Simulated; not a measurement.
# KF, PBE: a self-consistent calculation at fixed positions

Program: an electronic-structure code (development build), plane waves with its own PAW datasets. The cell is a known structure type with other elements put in, at an estimated volume. It was generated, and needn't be a real material.

## Input

Lengths are in Å, energies in eV and positions fractional. Keys for the starting density, mixing and convergence are left out.

```yaml
crystal:
  lattice:
    - [0.0, 2.718929, 2.718929]
    - [2.718929, 0.0, 2.718929]
    - [2.718929, 2.718929, 0.0]
  atoms:
    - { symbol: K, position: [0.0, 0.0, 0.0] }
    - { symbol: F, position: [0.5, 0.5, 0.5] }
kpoints:
  mp_grid: { grid: [6, 6, 6], shift: [0.0, 0.0, 0.0] }
magnetization:
  spin_polarized: false
scf:
  occupations: { method: fermi_dirac }
  lower_state_search: "off"
hamiltonian:
  pseudopotentials: { kind: paw }
  xc: pbe
basis:
  ecutwfc: 420
```

## Result

- Free energy: -2348.8027 eV per cell, -1174.4014 eV per atom (its zero depends on the PAW datasets)
- Energy extrapolated to zero smearing: -2348.8027 eV per cell
- Valence electrons: 16
- k-points at the start of the run: 16
- Spin: not polarised

Electrons near each atom are the smooth valence density's integral over a sphere (radii in Å: K 1.40, F 0.96). The spheres may overlap, only waves up to 11 Å⁻¹ are summed, and the values aren't ionic charges.

| Atom | Electrons |
|---|---|
| K 1 | 7.86 |
| F 2 | 6.68 |

Long-wave Fourier components of the smooth valence density, as its integral over the cell times exp(-iG·r), in electrons:

| h k l | d, Å | Re | Im |
|---|---|---|---|
| 0 0 1 | 3.139 | -0.45 | 0.00 |
| 0 1 0 | 3.139 | -0.45 | 0.00 |
| 1 0 0 | 3.139 | -0.45 | 0.00 |
| 1 1 1 | 3.139 | -0.45 | 0.00 |
| 0 1 1 | 2.719 | 9.89 | 0.00 |
| 1 0 1 | 2.719 | 9.89 | 0.00 |
| 1 1 0 | 2.719 | 9.89 | 0.00 |
| 0 1 -1 | 1.923 | 6.49 | 0.00 |
| 1 0 -1 | 1.923 | 6.49 | 0.00 |
| 1 1 2 | 1.923 | 6.49 | 0.00 |
| 1 2 1 | 1.923 | 6.49 | 0.00 |
| 1 -1 0 | 1.923 | 6.49 | 0.00 |
| 2 1 1 | 1.923 | 6.49 | 0.00 |
| 0 1 2 | 1.640 | -1.19 | 0.00 |

This state isn't known to be the ground state.
